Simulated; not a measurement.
# Ba2Lu2Zn2, LDA: a self-consistent calculation at fixed positions

Program: an electronic-structure code (development build), plane waves with its own PAW datasets. The cell is a known structure type with other elements put in, then strained and with its atoms displaced. It was generated, and needn't be a real material.

## Input

Lengths are in Å, energies in eV and positions fractional. Keys for the starting density, mixing and convergence are left out.

```yaml
crystal:
  lattice:
    - [2.365491, 3.712147, -0.048539]
    - [-2.286733, 3.666676, 0.0282]
    - [-0.169379, -0.025918, 10.102204]
  atoms:
    - { symbol: Ba, position: [0.027522, 0.976674, 0.995461] }
    - { symbol: Ba, position: [0.009942, 0.971411, 0.505734] }
    - { symbol: Lu, position: [0.302408, 0.351607, 0.24868] }
    - { symbol: Lu, position: [0.658751, 0.688552, 0.746211] }
    - { symbol: Zn, position: [0.338346, 0.329616, 0.740795] }
    - { symbol: Zn, position: [0.70497, 0.663163, 0.247609] }
kpoints:
  mp_grid: { grid: [5, 5, 2], shift: [0.5, 0.0, 0.0] }
magnetization:
  spin_polarized: false
scf:
  occupations: { method: gaussian, width: 0.0132 }
  lower_state_search: "off"
hamiltonian:
  pseudopotentials: { kind: paw }
  xc: lda
basis:
  ecutwfc: 420
```

## Result

- Free energy: -47035.9646 eV per cell, -7839.3274 eV per atom (its zero depends on the PAW datasets)
- Energy extrapolated to zero smearing: -47035.9644 eV per cell
- Valence electrons: 94
- k-points at the start of the run: 26
- Spin: not polarised

Electrons near each atom are the smooth valence density's integral over a sphere (radii in Å: Ba 1.40, Lu 1.40, Zn 1.40). The spheres may overlap, only waves up to 11 Å⁻¹ are summed, and the values aren't ionic charges.

| Atom | Electrons |
|---|---|
| Ba 1 | 7.41 |
| Ba 2 | 7.41 |
| Lu 3 | 23.07 |
| Lu 4 | 23.11 |
| Zn 5 | 11.56 |
| Zn 6 | 11.54 |

Long-wave Fourier components of the smooth valence density, as its integral over the cell times exp(-iG·r), in electrons:

| h k l | d, Å | Re | Im |
|---|---|---|---|
| 0 0 1 | 10.098 | -0.87 | 0.56 |
| 0 0 2 | 5.049 | -50.6 | -3.00 |
| 1 0 0 | 3.970 | -14.5 | -2.18 |
| 0 1 0 | 3.898 | -18.6 | 3.81 |
| 1 0 -1 | 3.734 | 17.4 | 5.81 |
| 1 1 0 | 3.689 | -23.2 | 1.78 |
| 0 1 1 | 3.668 | -16.4 | 4.75 |
| 1 0 1 | 3.656 | -16.5 | -6.66 |
| 0 1 -1 | 3.606 | 16.8 | -4.91 |
| 1 1 -1 | 3.470 | -15.3 | -2.53 |
| 1 1 1 | 3.459 | 16.0 | 1.16 |
| 0 0 3 | 3.366 | 2.00 | 0.93 |
| 1 0 -2 | 3.169 | 29.8 | -1.11 |
| 0 1 2 | 3.124 | 32.7 | 0.23 |

This state isn't known to be the ground state.
